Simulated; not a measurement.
# TaO6CoSr2, PBE with spin-orbit coupling: a self-consistent calculation at fixed positions

Program: an electronic-structure code (development build), plane waves with its own PAW datasets. The cell is a known structure type with other elements put in, at an estimated volume. It was generated, and needn't be a real material.

## Input

Lengths are in Å, energies in eV and positions fractional. Keys for the starting density, mixing and convergence are left out.

```yaml
crystal:
  lattice:
    - [0.0, 4.033032, 4.033032]
    - [4.033032, 0.0, 4.033032]
    - [4.033032, 4.033032, 0.0]
  atoms:
    - { symbol: Ta, position: [0.0, 0.0, 0.0] }
    - { symbol: O, position: [0.75, 0.25, 0.25] }
    - { symbol: O, position: [0.25, 0.75, 0.25] }
    - { symbol: O, position: [0.25, 0.75, 0.75] }
    - { symbol: O, position: [0.75, 0.25, 0.75] }
    - { symbol: O, position: [0.25, 0.25, 0.75] }
    - { symbol: O, position: [0.75, 0.75, 0.25] }
    - { symbol: Co, position: [0.5, 0.5, 0.5] }
    - { symbol: Sr, position: [0.25, 0.25, 0.25] }
    - { symbol: Sr, position: [0.75, 0.75, 0.75] }
kpoints:
  mp_grid: { grid: [4, 4, 4], shift: [0.0, 0.0, 0.0] }
magnetization:
  noncollinear: true
  spin_orbit: true
scf:
  occupations: { method: fermi_dirac }
hamiltonian:
  pseudopotentials: { kind: paw_fr }
  xc: pbe
basis:
  ecutwfc: 420
```

## Result

- Free energy: -25585.3329 eV per cell, -2558.5333 eV per atom (its zero depends on the PAW datasets)
- Energy extrapolated to zero smearing: -25585.3148 eV per cell
- Valence electrons: 86
- k-points at the start of the run: 8
- Spin: spinor wavefunctions, with every site's spin moment under 0.01 μB

Electrons near each atom are the smooth valence density's integral over a sphere (radii in Å: Ta 1.40, O 0.95, Co 1.39, Sr 1.40). The spheres may overlap, only waves up to 11 Å⁻¹ are summed, and the values aren't ionic charges.

| Atom | Electrons |
|---|---|
| Ta 1 | 11.71 |
| O 2 | 5.69 |
| O 3 | 5.69 |
| O 4 | 5.69 |
| O 5 | 5.69 |
| O 6 | 5.69 |
| O 7 | 5.69 |
| Co 8 | 16.91 |
| Sr 9 | 7.97 |
| Sr 10 | 7.97 |

Long-wave Fourier components of the smooth valence density, as its integral over the cell times exp(-iG·r), in electrons:

| h k l | d, Å | Re | Im |
|---|---|---|---|
| 0 0 1 | 4.657 | -5.34 | 0.00 |
| 0 1 0 | 4.657 | -5.34 | 0.00 |
| 1 0 0 | 4.657 | -5.34 | 0.00 |
| 1 1 1 | 4.657 | -5.34 | 0.00 |
| 0 1 1 | 4.033 | 20.4 | 0.00 |
| 1 0 1 | 4.033 | 20.4 | 0.00 |
| 1 1 0 | 4.033 | 20.4 | 0.00 |
| 0 1 -1 | 2.852 | 18.1 | 0.00 |
| 1 0 -1 | 2.852 | 18.1 | 0.00 |
| 1 1 2 | 2.852 | 18.1 | 0.00 |
| 1 2 1 | 2.852 | 18.1 | 0.00 |
| 1 -1 0 | 2.852 | 18.1 | 0.00 |
| 2 1 1 | 2.852 | 18.1 | 0.00 |
| 0 1 2 | 2.432 | -6.17 | 0.00 |

This state isn't known to be the ground state.
